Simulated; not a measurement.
# N8, r2SCAN: a self-consistent calculation at fixed positions

Program: an electronic-structure code (development build), plane waves with its own PAW datasets. The cell is strained, with displaced atoms. It was generated, and needn't be a real material.

## Input

Lengths are in Å, energies in eV and positions fractional. Keys for the starting density, mixing and convergence are left out.

```yaml
crystal:
  lattice:
    - [5.58837775, -0.00016111, 0.0136434]
    - [-0.00016111, 5.55485156, -0.00559039]
    - [0.0136434, -0.00559039, 5.59469805]
  atoms:
    - { symbol: "N", position: [0.05412631, 0.05822191, 0.04817887] }
    - { symbol: "N", position: [0.44430714, 0.93404128, 0.55581295] }
    - { symbol: "N", position: [0.5614247, 0.43759485, 0.9447656] }
    - { symbol: "N", position: [0.95489372, 0.54889929, 0.45395666] }
    - { symbol: "N", position: [0.95297283, 0.94295316, 0.94876053] }
    - { symbol: "N", position: [0.55452156, 0.05433531, 0.4449219] }
    - { symbol: "N", position: [0.44197932, 0.5534902, 0.05379052] }
    - { symbol: "N", position: [0.05588007, 0.45545108, 0.55461928] }
kpoints:
  mp_grid: { grid: [3, 3, 3], shift: [0.5, 0.0, 0.0] }
magnetization:
  spin_polarized: false
scf:
  occupations: { method: methfessel_paxton, width: 0.0775 }
  lower_state_search: "off"
hamiltonian:
  pseudopotentials: { kind: paw }
  xc: r2scan
basis:
  ecutwfc: 500
```

## Result

- Free energy: -3076.0440 eV per cell, -384.5055 eV per atom (its zero depends on the PAW datasets)
- Energy extrapolated to zero smearing: -3076.0440 eV per cell
- Valence electrons: 40
- k-points at the start of the run: 14
- Spin: not polarised

Electrons near each atom are the smooth valence density's integral over a sphere (radii in Å: N 1.02). The spheres may overlap, only waves up to 11 Å⁻¹ are summed, and the values aren't ionic charges.

| Atom | Electrons |
|---|---|
| N 1 | 5.85 |
| N 2 | 5.53 |
| N 3 | 5.50 |
| N 4 | 6.14 |
| N 5 | 5.85 |
| N 6 | 5.53 |
| N 7 | 5.50 |
| N 8 | 6.14 |

Long-wave Fourier components of the smooth valence density, as its integral over the cell times exp(-iG·r), in electrons:

| h k l | d, Å | Re | Im |
|---|---|---|---|
| 0 0 1 | 5.595 | 0.02 | 0.36 |
| 1 0 0 | 5.588 | 0.31 | -0.41 |
| 0 1 0 | 5.555 | -0.28 | 0.15 |
| 1 0 1 | 3.963 | 0.04 | 0.35 |
| 0 1 -1 | 3.946 | 0.65 | -0.42 |
| 1 0 -1 | 3.944 | 0.08 | -0.07 |
| 1 -1 0 | 3.940 | -0.63 | 0.02 |
| 1 1 0 | 3.940 | 0.15 | 0.12 |
| 0 1 1 | 3.938 | 0.26 | -0.73 |
| 1 -1 1 | 3.229 | 23.3 | -0.68 |
| 1 1 1 | 3.224 | 22.9 | -0.16 |
| 1 1 -1 | 3.218 | 22.6 | -0.15 |
| 1 -1 -1 | 3.214 | 22.6 | -0.47 |
| 0 0 2 | 2.797 | 19.1 | -0.15 |

This state isn't known to be the ground state.
